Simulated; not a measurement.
# B2Ho, PBE: a self-consistent calculation at fixed positions

Program: an electronic-structure code (development build), plane waves with its own PAW datasets. The cell is a known structure type with other elements put in, then strained and with its atoms displaced. It was generated, and needn't be a real material.

## Input

Lengths are in Å, energies in eV and positions fractional. Keys for the starting density, mixing and convergence are left out.

```yaml
crystal:
  lattice:
    - [1.66207, 2.841341, -0.000531]
    - [-1.698179, 2.862188, -0.000582]
    - [5.5e-05, -0.000692, 3.496191]
  atoms:
    - { symbol: B, position: [0.323975, 0.357189, 0.477208] }
    - { symbol: B, position: [0.658268, 0.637206, 0.511224] }
    - { symbol: Ho, position: [0.063502, 0.970649, 0.000682] }
kpoints:
  mp_grid: { grid: [6, 6, 5], shift: [0.5, 0.0, 0.0] }
magnetization:
  spin_polarized: false
scf:
  occupations: { method: fermi_dirac }
  lower_state_search: "off"
hamiltonian:
  pseudopotentials: { kind: paw }
  xc: pbe
basis:
  ecutwfc: 420
```

## Result

- Free energy: -11629.5234 eV per cell, -3876.5078 eV per atom (its zero depends on the PAW datasets)
- Energy extrapolated to zero smearing: -11629.2404 eV per cell
- Valence electrons: 27
- k-points at the start of the run: 90
- Spin: not polarised

Electrons near each atom are the smooth valence density's integral over a sphere (radii in Å: B 1.15, Ho 1.40). The spheres may overlap, only waves up to 11 Å⁻¹ are summed, and the values aren't ionic charges.

| Atom | Electrons |
|---|---|
| B 1 | 3.03 |
| B 2 | 3.03 |
| Ho 3 | 19.35 |

Long-wave Fourier components of the smooth valence density, as the integral over the cell of the density times exp(-iG·r), in electrons:

| h k l | d, Å | Re | Im |
|---|---|---|---|
| 0 0 1 | 3.496 | 11.6 | -0.20 |
| 0 1 0 | 2.911 | 11.3 | 2.42 |
| 1 0 0 | 2.879 | 10.8 | -5.23 |
| 1 1 0 | 2.852 | 11.9 | -2.87 |
| 0 1 -1 | 2.237 | 11.5 | 1.94 |
| 0 1 1 | 2.237 | 11.2 | 1.93 |
| 1 0 -1 | 2.223 | 10.6 | -3.99 |
| 1 0 1 | 2.222 | 10.2 | -4.03 |
| 1 1 -1 | 2.210 | 10.5 | -2.15 |
| 1 1 1 | 2.209 | 10.8 | -2.17 |
| 0 0 2 | 1.748 | 8.16 | -0.03 |
| 1 -1 0 | 1.680 | 6.43 | -3.98 |
| 1 2 0 | 1.664 | 7.41 | -0.18 |
| 2 1 0 | 1.646 | 5.93 | -4.02 |

This state isn't known to be the ground state. Spin polarisation was switched off, and a magnetic state may lie much lower.
